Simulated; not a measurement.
# Pb2Sb2CaHg2Yb, PBE: a self-consistent calculation at fixed positions

Program: an electronic-structure code (development build), plane waves with its own PAW datasets. The cell is a stack of two films. It was generated, and needn't be a real material.

## Input

Lengths are in Å, energies in eV and positions fractional. Keys for the starting density, mixing and convergence are left out.

```yaml
crystal:
  lattice:
    - [4.797652, 0.057373, -0.04394]
    - [2.456077, 5.031627, 0.050054]
    - [-0.096862, 0.159106, 10.971113]
  symmetry: { detect: false, time_reversal: true }
  atoms:
    - { symbol: Pb, position: [0.64595, 0.778532, 0.244517] }
    - { symbol: Pb, position: [0.880776, 0.086719, 0.030355] }
    - { symbol: Sb, position: [0.725466, 0.73719, 0.55615] }
    - { symbol: Sb, position: [0.96439, 0.127748, 0.32004] }
    - { symbol: Ca, position: [0.204855, 0.401806, 0.436408] }
    - { symbol: Hg, position: [0.047933, 0.340918, 0.729414] }
    - { symbol: Hg, position: [0.623415, 0.450025, 0.852218] }
    - { symbol: Yb, position: [0.883183, 0.936816, 0.810373], spin: 1.0 }
kpoints:
  mp_grid: { grid: [4, 4, 2], shift: [0.5, 0.5, 0.5] }
magnetization:
  spin_polarized: true
scf:
  occupations: { method: methfessel_paxton, width: 0.0698 }
  lower_state_search: "off"
hamiltonian:
  pseudopotentials: { kind: paw }
  xc: pbe
basis:
  ecutwfc: 420
```

## Result

- Free energy: -80016.6938 eV per cell, -10002.0867 eV per atom (its zero depends on the PAW datasets)
- Energy extrapolated to zero smearing: -80016.6940 eV per cell
- Valence electrons: 132
- k-points at the start of the run: 16
- Spin: collinear, with every site's spin moment under 0.01 μB

Electrons near each atom are the smooth valence density's integral over a sphere (radii in Å: Pb 1.40, Sb 1.40, Ca 1.40, Hg 1.40, Yb 1.40). The spheres may overlap, only waves up to 11 Å⁻¹ are summed, and the values aren't ionic charges.

| Atom | Electrons |
|---|---|
| Pb 1 | 11.96 |
| Pb 2 | 12.15 |
| Sb 3 | 13.18 |
| Sb 4 | 13.16 |
| Ca 5 | 8.67 |
| Hg 6 | 18.90 |
| Hg 7 | 18.97 |
| Yb 8 | 22.27 |

Long-wave Fourier components of the smooth valence density, as its integral over the cell times exp(-iG·r), in electrons:

| h k l | d, Å | Re | Im |
|---|---|---|---|
| 0 0 1 | 10.966 | 2.85 | 28.6 |
| 0 0 2 | 5.483 | -30.0 | 28.7 |
| 0 1 0 | 5.000 | 6.41 | -7.34 |
| 0 1 1 | 4.601 | 16.7 | -19.5 |
| 0 1 -1 | 4.500 | 4.30 | 5.84 |
| 1 1 0 | 4.365 | 4.06 | -6.55 |
| 1 0 0 | 4.285 | 30.8 | 40.8 |
| 1 1 -1 | 4.061 | 40.6 | 2.56 |
| 1 1 1 | 4.050 | 24.9 | 10.2 |
| 1 0 -1 | 4.031 | 9.77 | 0.94 |
| 1 0 1 | 3.952 | -12.3 | 25.1 |
| 0 1 2 | 3.750 | 6.41 | 4.62 |
| 0 0 3 | 3.655 | -15.4 | -6.33 |
| 0 1 -2 | 3.642 | -14.6 | 5.07 |

This state isn't known to be the ground state.
